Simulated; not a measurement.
# ErCr3B, a composed functional: a self-consistent calculation at fixed positions

Program: an electronic-structure code (development build), plane waves with its own PAW datasets. The cell is a known structure type with other elements put in, at an estimated volume. It was generated, and needn't be a real material.

## Input

Lengths are in Å, energies in eV and positions fractional. Keys for the starting density, mixing and convergence are left out.

```yaml
crystal:
  lattice:
    - [4.05813746, 0.0, 0.0]
    - [0.0, 4.05813746, 0.0]
    - [0.0, 0.0, 4.05813746]
  atoms:
    - { symbol: Er, position: [0.0, 0.0, 0.0], spin: 3.0 }
    - { symbol: Cr, position: [0.0, 0.5, 0.5], spin: 3.0 }
    - { symbol: Cr, position: [0.5, 0.0, 0.5], spin: 3.0 }
    - { symbol: Cr, position: [0.5, 0.5, 0.0], spin: 3.0 }
    - { symbol: B, position: [0.5, 0.5, 0.5], spin: 0.0 }
kpoints:
  mp_grid: { grid: [5, 5, 5], shift: [0, 0, 0] }
magnetization:
  spin_polarized: true
scf:
  occupations: { method: fermi_dirac, width: 0.0283 }
hamiltonian:
  pseudopotentials: { kind: paw }
  xc:
    exchange: pbe
    correlation: pbe
    exx: { coeff: 0.498, omega: 0.31 }
basis:
  ecutwfc: 420
```

## Result

- Free energy: -22370.6433 eV per cell, -4474.1287 eV per atom (its zero depends on the PAW datasets)
- Energy extrapolated to zero smearing: -22370.6428 eV per cell
- Valence electrons: 67
- k-points at the start of the run: 10
- Spin: collinear
- Total spin moment of the cell: about 0.0 μB

Electrons near each atom are the smooth valence density's integral over a sphere (radii in Å: Er 1.40, Cr 1.40, B 1.15). The spheres may overlap, only waves up to 11 Å⁻¹ are summed, and the values aren't ionic charges. The spin moments are the program's own, from other spheres that don't overlap.

| Atom | Electrons | Spin moment, μB |
|---|---|---|
| Er 1 | 20.05 | 2.99 |
| Cr 2 | 13.77 | 3.02 |
| Cr 3 | 13.77 | -2.75 |
| Cr 4 | 13.77 | -2.75 |
| B 5 | 3.49 | 0.21 |

Long-wave Fourier components of the smooth valence density, as its integral over the cell times exp(-iG·r), in electrons:

| h k l | d, Å | Re | Im |
|---|---|---|---|
| 0 0 1 | 4.058 | 3.82 | 0.00 |
| 0 1 0 | 4.058 | 3.82 | 0.00 |
| 1 0 0 | 4.058 | 3.81 | 0.00 |
| 0 1 1 | 2.869 | 6.21 | 0.00 |
| 0 1 -1 | 2.869 | 6.21 | 0.00 |
| 1 0 1 | 2.869 | 6.11 | 0.00 |
| 1 0 -1 | 2.869 | 6.10 | 0.00 |
| 1 1 0 | 2.869 | 6.11 | 0.00 |
| 1 -1 0 | 2.869 | 6.10 | 0.00 |
| 1 1 1 | 2.343 | 34.1 | 0.00 |
| 1 1 -1 | 2.343 | 34.1 | 0.00 |
| 1 -1 1 | 2.343 | 34.1 | 0.00 |
| 1 -1 -1 | 2.343 | 34.1 | 0.00 |
| 0 0 2 | 2.029 | 31.0 | 0.00 |

This state isn't known to be the ground state. An open f shell has many self-consistent states, and a run often ends in a higher one.
